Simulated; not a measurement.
# Eu4Mg8, PBE: a self-consistent calculation at fixed positions

Program: an electronic-structure code (development build), plane waves with its own PAW datasets. The cell is a crystal's, with a point defect. It was generated, and needn't be a real material.

## Input

Lengths are in Å, energies in eV and positions fractional. Keys for the starting density, mixing and convergence are left out.

```yaml
crystal:
  lattice:
    - [3.073134, 5.692817, -0.065952]
    - [-3.150743, 5.737625, -0.01574]
    - [-0.081203, -0.076275, 10.053783]
  atoms:
    - { symbol: Eu, position: [0.302208, 0.351495, 0.079272] }
    - { symbol: Eu, position: [0.678922, 0.650531, 0.558035] }
    - { symbol: Eu, position: [0.295215, 0.278737, 0.431691] }
    - { symbol: Mg, position: [0.605719, 0.674897, 0.941561] }
    - { symbol: Mg, position: [0.967071, 0.005621, 0.969726] }
    - { symbol: Mg, position: [0.974704, 0.001217, 0.500917] }
    - { symbol: Mg, position: [0.870177, 0.765228, 0.234808] }
    - { symbol: Mg, position: [0.156763, 0.680251, 0.725134] }
    - { symbol: Mg, position: [0.346403, 0.876101, 0.312148] }
    - { symbol: Mg, position: [0.191147, 0.185793, 0.715092] }
    - { symbol: Mg, position: [0.82399, 0.304116, 0.259865] }
    - { symbol: Eu, position: [0.637619, 0.189538, 0.765562] }
kpoints:
  mp_grid: { grid: [4, 4, 2], shift: [0.0, 0.0, 0.0] }
magnetization:
  spin_polarized: false
scf:
  occupations: { method: fermi_dirac }
  lower_state_search: "off"
hamiltonian:
  pseudopotentials: { kind: paw }
  xc: pbe
basis:
  ecutwfc: 420
```

## Result

- Free energy: -50427.4076 eV per cell, -4202.2840 eV per atom (its zero depends on the PAW datasets)
- Energy extrapolated to zero smearing: -50425.5810 eV per cell
- Valence electrons: 148
- k-points at the start of the run: 20
- Spin: not polarised

Electrons near each atom are the smooth valence density's integral over a sphere (radii in Å: Eu 1.40, Mg 1.40). The spheres may overlap, only waves up to 11 Å⁻¹ are summed, and the values aren't ionic charges.

| Atom | Electrons |
|---|---|
| Eu 1 | 14.69 |
| Eu 2 | 14.72 |
| Eu 3 | 14.79 |
| Mg 4 | 8.69 |
| Mg 5 | 8.88 |
| Mg 6 | 8.94 |
| Mg 7 | 8.85 |
| Mg 8 | 8.92 |
| Mg 9 | 9.00 |
| Mg 10 | 8.94 |
| Mg 11 | 8.84 |
| Eu 12 | 14.87 |

Long-wave Fourier components of the smooth valence density, as its integral over the cell times exp(-iG·r), in electrons:

| h k l | d, Å | Re | Im |
|---|---|---|---|
| 0 0 1 | 10.052 | -12.0 | 3.48 |
| 1 1 0 | 5.714 | -4.96 | 5.11 |
| 0 1 0 | 5.498 | 3.80 | -12.6 |
| 1 0 0 | 5.433 | -0.01 | -3.28 |
| 0 0 2 | 5.026 | -3.22 | 0.70 |
| 1 1 -1 | 5.000 | 14.4 | 2.66 |
| 1 1 1 | 4.936 | 2.13 | 23.3 |
| 0 1 1 | 4.838 | -1.85 | 0.95 |
| 1 0 -1 | 4.823 | 4.08 | 6.60 |
| 0 1 -1 | 4.809 | -4.35 | -5.51 |
| 1 0 1 | 4.737 | -7.12 | -3.77 |
| 1 1 -2 | 3.802 | -12.9 | -16.4 |
| 1 1 2 | 3.746 | 1.31 | -0.47 |
| 1 0 -2 | 3.729 | -2.73 | 2.43 |

This state isn't known to be the ground state.
